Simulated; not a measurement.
# SiH4, PBE: a self-consistent calculation at fixed positions

Program: an electronic-structure code (development build), plane waves with its own PAW datasets. The system is an isolated atom, molecule or cluster in a periodic box.

## Input

Lengths are in Å, energies in eV and positions fractional. Keys for the starting density, mixing and convergence are left out.

```yaml
crystal:
  lattice:
    - [10.357415, 0.0, 0.0]
    - [0.0, 10.350418, 0.0]
    - [0.0, 0.0, 10.220906]
  atoms:
    - { symbol: Si, position: [0.524320937, 0.515157252, 0.531665304] }
    - { symbol: H, position: [0.532254445, 0.545220269, 0.397346523] }
    - { symbol: H, position: [0.565990758, 0.392374655, 0.558253467] }
    - { symbol: H, position: [0.607890423, 0.607625345, 0.602653477] }
    - { symbol: H, position: [0.392109577, 0.529692339, 0.573582987] }
kpoints:
  mp_grid: { grid: [1, 1, 1], shift: [0.0, 0.0, 0.0] }
magnetization:
  spin_polarized: false
scf:
  occupations: { method: fermi_dirac }
  lower_state_search: "off"
hamiltonian:
  pseudopotentials: { kind: paw }
  xc: pbe
basis:
  ecutwfc: 420
```

## Result

- Free energy: -698.9939 eV per cell, -139.7988 eV per atom (its zero depends on the PAW datasets)
- Energy extrapolated to zero smearing: -698.9939 eV per cell
- Valence electrons: 8
- k-points at the start of the run: 1
- Spin: not polarised

Electrons near each atom are the smooth valence density's integral over a sphere (radii in Å: Si 1.40, H 0.66). The spheres may overlap, only waves up to 11 Å⁻¹ are summed, and the values aren't ionic charges.

| Atom | Electrons |
|---|---|
| Si 1 | 4.27 |
| H 2 | 0.77 |
| H 3 | 0.79 |
| H 4 | 0.72 |
| H 5 | 0.75 |

Long-wave Fourier components of the smooth valence density, as its integral over the cell times exp(-iG·r), in electrons:

| h k l | d, Å | Re | Im |
|---|---|---|---|
| 1 0 0 | 10.357 | -6.88 | 1.14 |
| 0 1 0 | 10.350 | -6.96 | 0.81 |
| 0 0 1 | 10.221 | -6.81 | 1.50 |
| 1 1 0 | 7.321 | 5.87 | -1.46 |
| 1 -1 0 | 7.321 | 6.12 | -0.21 |
| 1 0 1 | 7.275 | 5.66 | -2.07 |
| 1 0 -1 | 7.275 | 6.08 | 0.22 |
| 0 1 1 | 7.273 | 5.80 | -1.80 |
| 0 1 -1 | 7.273 | 6.06 | 0.61 |
| 1 1 1 | 5.952 | -4.92 | 1.98 |
| 1 1 -1 | 5.952 | -5.21 | 0.29 |
| 1 -1 1 | 5.952 | -5.13 | 1.21 |
| 1 -1 -1 | 5.952 | -5.24 | -0.75 |
| 2 0 0 | 5.179 | 4.24 | -1.80 |

This state isn't known to be the ground state.
